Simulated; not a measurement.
# Ni4Sc2, RPBE: a self-consistent calculation at fixed positions

Program: an electronic-structure code (development build), plane waves with its own PAW datasets. The cell is strained, with displaced atoms. It was generated, and needn't be a real material.

## Input

Lengths are in Å, energies in eV and positions fractional. Keys for the starting density, mixing and convergence are left out.

```yaml
crystal:
  lattice:
    - [0.147945, 3.390427, 3.503063]
    - [3.675338, -0.009893, 3.660902]
    - [3.621831, 3.494758, 0.043615]
  atoms:
    - { symbol: Ni, position: [0.625743, 0.610238, 0.632932] }
    - { symbol: Ni, position: [0.12231, 0.628361, 0.630062] }
    - { symbol: Ni, position: [0.625079, 0.629255, 0.130729] }
    - { symbol: Ni, position: [0.626854, 0.126984, 0.604984] }
    - { symbol: Sc, position: [0.006959, 0.986407, 0.997563] }
    - { symbol: Sc, position: [0.231246, 0.252018, 0.251874] }
kpoints:
  mp_grid: { grid: [5, 4, 5], shift: [0.0, 0.5, 0.0] }
magnetization:
  spin_polarized: false
scf:
  occupations: { method: gaussian, width: 0.0293 }
  lower_state_search: "off"
hamiltonian:
  pseudopotentials: { kind: paw }
  xc: rpbe
basis:
  ecutwfc: 420
```

## Result

- Free energy: -27662.1248 eV per cell, -4610.3541 eV per atom (its zero depends on the PAW datasets)
- Energy extrapolated to zero smearing: -27662.1231 eV per cell
- Valence electrons: 94
- k-points at the start of the run: 50
- Spin: not polarised

Electrons near each atom are the smooth valence density's integral over a sphere (radii in Å: Ni 1.38, Sc 1.40). The spheres may overlap, only waves up to 11 Å⁻¹ are summed, and the values aren't ionic charges.

| Atom | Electrons |
|---|---|
| Ni 1 | 17.77 |
| Ni 2 | 17.82 |
| Ni 3 | 17.80 |
| Ni 4 | 17.77 |
| Sc 5 | 9.50 |
| Sc 6 | 9.53 |

Long-wave Fourier components of the smooth valence density, as the integral over the cell of the density times exp(-iG·r), in electrons:

| h k l | d, Å | Re | Im |
|---|---|---|---|
| 0 1 0 | 4.152 | -14.6 | 13.9 |
| 1 1 1 | 4.136 | -15.0 | -13.0 |
| 0 0 1 | 4.076 | -14.7 | 13.0 |
| 1 0 0 | 3.915 | -12.5 | 13.9 |
| 0 1 1 | 3.569 | -0.93 | 0.82 |
| 1 1 0 | 3.554 | 1.34 | -0.40 |
| 1 0 1 | 3.445 | 1.65 | -0.85 |
| 1 2 1 | 2.594 | 11.0 | -3.40 |
| 0 1 -1 | 2.517 | 10.6 | 3.85 |
| 1 1 2 | 2.515 | 10.3 | 4.14 |
| 1 0 -1 | 2.450 | 10.2 | -1.77 |
| 1 -1 0 | 2.445 | 10.2 | -1.32 |
| 2 1 1 | 2.433 | 10.1 | 1.29 |
| 1 2 2 | 2.189 | 22.5 | -17.4 |

This state isn't known to be the ground state. Spin polarisation was switched off, and a magnetic state may lie much lower.
